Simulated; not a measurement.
# Ba2Zr2F12, a composed functional: a self-consistent calculation at fixed positions

Program: an electronic-structure code (development build), plane waves with its own PAW datasets. The cell matches entry 1545777 of the Crystallography Open Database, at 1.024 times its volume per atom.

## Input

Lengths are in Å, energies in eV and positions fractional. Keys for the starting density, mixing and convergence are left out.

```yaml
crystal:
  lattice:
    - [3.870591, 5.722992, 0.0]
    - [3.870591, -5.722992, 0.0]
    - [0.0, 0.0, -5.55418]
  atoms:
    - { symbol: Ba, position: [0.25, 0.75, 0.5584] }
    - { symbol: Ba, position: [0.75, 0.25, 0.4416] }
    - { symbol: Zr, position: [0.25, 0.25, 0.0] }
    - { symbol: Zr, position: [0.75, 0.75, 0.0] }
    - { symbol: F, position: [0.43, 0.57, 0.847] }
    - { symbol: F, position: [0.07, 0.93, 0.847] }
    - { symbol: F, position: [0.57, 0.43, 0.153] }
    - { symbol: F, position: [0.93, 0.07, 0.153] }
    - { symbol: F, position: [0.677, 0.927, 0.753] }
    - { symbol: F, position: [0.823, 0.573, 0.753] }
    - { symbol: F, position: [0.927, 0.677, 0.247] }
    - { symbol: F, position: [0.573, 0.823, 0.247] }
    - { symbol: F, position: [0.323, 0.073, 0.247] }
    - { symbol: F, position: [0.177, 0.427, 0.247] }
    - { symbol: F, position: [0.073, 0.323, 0.753] }
    - { symbol: F, position: [0.427, 0.177, 0.753] }
kpoints:
  mp_grid: { grid: [3, 3, 3], shift: [0.5, 0.5, 0.5] }
magnetization:
  spin_polarized: false
scf:
  occupations: { method: fermi_dirac }
  lower_state_search: "off"
hamiltonian:
  pseudopotentials: { kind: paw }
  xc: { exchange: b88, correlation: pbe }
total_charge: -2
basis:
  ecutwfc: 420
```

## Result

- Free energy: -30067.8234 eV per cell, -1879.2390 eV per atom (its zero depends on the PAW datasets)
- Energy extrapolated to zero smearing: -30067.6666 eV per cell
- Valence electrons: 130
- k-points at the start of the run: 8
- Spin: not polarised

Electrons near each atom are the smooth valence density's integral over a sphere (radii in Å: Ba 1.40, Zr 1.40, F 0.96). The spheres may overlap, only waves up to 11 Å⁻¹ are summed, and the values aren't ionic charges.

| Atom | Electrons |
|---|---|
| Ba 1 | 7.45 |
| Ba 2 | 7.45 |
| Zr 3 | 10.57 |
| Zr 4 | 10.57 |
| F 5 | 6.77 |
| F 6 | 6.77 |
| F 7 | 6.77 |
| F 8 | 6.77 |
| F 9 | 6.77 |
| F 10 | 6.77 |
| F 11 | 6.77 |
| F 12 | 6.77 |
| F 13 | 6.77 |
| F 14 | 6.77 |
| F 15 | 6.77 |
| F 16 | 6.77 |

Long-wave Fourier components of the smooth valence density, as its integral over the cell times exp(-iG·r), in electrons:

| h k l | d, Å | Re | Im |
|---|---|---|---|
| 1 -1 0 | 5.723 | 21.5 | 0.00 |
| 0 0 1 | 5.554 | 21.6 | 0.00 |
| 0 1 1 | 4.198 | -1.27 | 0.00 |
| 0 1 -1 | 4.198 | 1.27 | 0.00 |
| 1 0 1 | 4.198 | 1.27 | 0.00 |
| 1 0 -1 | 4.198 | -1.27 | 0.00 |
| 1 -1 1 | 3.986 | 34.1 | 0.00 |
| 1 -1 -1 | 3.986 | 34.1 | 0.00 |
| 1 1 0 | 3.871 | -19.6 | 0.00 |
| 0 2 0 | 3.206 | -5.88 | 0.00 |
| 2 0 0 | 3.206 | -5.88 | 0.00 |
| 1 1 1 | 3.176 | -7.34 | 0.00 |
| 1 1 -1 | 3.176 | -7.34 | 0.00 |
| 1 -2 1 | 2.914 | 5.02 | 0.00 |

This state isn't known to be the ground state.
